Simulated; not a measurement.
# AuNaBa4O8, a composed functional: a self-consistent calculation at fixed positions

Program: an electronic-structure code (development build), plane waves with its own PAW datasets. The cell is strained, with displaced atoms. It was generated, and needn't be a real material.

## Input

Lengths are in Å, energies in eV and positions fractional. Keys for the starting density, mixing and convergence are left out.

```yaml
crystal:
  lattice:
    - [-0.038982, 5.700665, 0.029643]
    - [5.684293, -0.038982, -0.201838]
    - [3.084201, 2.792429, -7.952741]
  atoms:
    - { symbol: Au, position: [0.99864, 0.002285, 0.996537] }
    - { symbol: Na, position: [0.501947, 0.499046, 0.997257] }
    - { symbol: Ba, position: [0.614843, 0.12521, 0.762269] }
    - { symbol: Ba, position: [0.110184, 0.615565, 0.761653] }
    - { symbol: Ba, position: [0.388922, 0.89266, 0.231674] }
    - { symbol: Ba, position: [0.881651, 0.38909, 0.233158] }
    - { symbol: O, position: [0.358471, 0.349187, 0.297557] }
    - { symbol: O, position: [0.644427, 0.657125, 0.702411] }
    - { symbol: O, position: [0.253156, 0.249281, 0.489645] }
    - { symbol: O, position: [0.746346, 0.735942, 0.510085] }
    - { symbol: O, position: [0.254108, 0.241663, 0.995782] }
    - { symbol: O, position: [0.233258, 0.766962, 0.993554] }
    - { symbol: O, position: [0.75501, 0.763881, 0.002768] }
    - { symbol: O, position: [0.764447, 0.221687, 0.998443] }
kpoints:
  mp_grid: { grid: [4, 4, 3], shift: [0.5, 0.5, 0.5] }
magnetization:
  spin_polarized: false
scf:
  occupations: { method: fermi_dirac }
  lower_state_search: "off"
hamiltonian:
  pseudopotentials: { kind: paw }
  xc:
    exchange: { pbe: { weight: 1.0, kappa: 1.016, mu: 0.1326 } }
    correlation: pbesol
basis:
  ecutwfc: 420
```

## Result

- Free energy: -42495.6675 eV per cell, -3035.4048 eV per atom (its zero depends on the PAW datasets)
- Energy extrapolated to zero smearing: -42495.6670 eV per cell
- Valence electrons: 116
- k-points at the start of the run: 24
- Spin: not polarised

Electrons near each atom are the smooth valence density's integral over a sphere (radii in Å: Au 1.40, Na 1.40, Ba 1.40, O 0.95). The spheres may overlap, only waves up to 11 Å⁻¹ are summed, and the values aren't ionic charges.

| Atom | Electrons |
|---|---|
| Au 1 | 18.92 |
| Na 2 | 8.93 |
| Ba 3 | 7.39 |
| Ba 4 | 7.38 |
| Ba 5 | 7.40 |
| Ba 6 | 7.39 |
| O 7 | 5.60 |
| O 8 | 5.59 |
| O 9 | 5.52 |
| O 10 | 5.50 |
| O 11 | 5.68 |
| O 12 | 5.71 |
| O 13 | 5.71 |
| O 14 | 5.78 |

Long-wave Fourier components of the smooth valence density, as its integral over the cell times exp(-iG·r), in electrons:

| h k l | d, Å | Re | Im |
|---|---|---|---|
| 0 0 1 | 7.852 | 37.4 | 0.93 |
| 0 1 1 | 5.457 | 3.50 | -0.26 |
| 1 0 0 | 5.374 | 1.76 | 0.65 |
| 1 0 1 | 5.342 | 2.66 | 0.84 |
| 0 1 0 | 5.223 | 3.25 | -0.54 |
| 1 -1 0 | 4.048 | 21.3 | -0.89 |
| 1 1 1 | 3.995 | 21.1 | 1.87 |
| 0 1 2 | 3.986 | 19.7 | 0.28 |
| 0 0 2 | 3.926 | 23.7 | 0.78 |
| 1 0 -1 | 3.874 | 17.3 | -0.33 |
| 1 0 2 | 3.838 | 18.9 | 0.31 |
| 0 1 -1 | 3.722 | 18.8 | -0.29 |
| 1 -1 -1 | 3.682 | 6.68 | 0.52 |
| 1 1 2 | 3.622 | 6.71 | 1.61 |

This state isn't known to be the ground state.
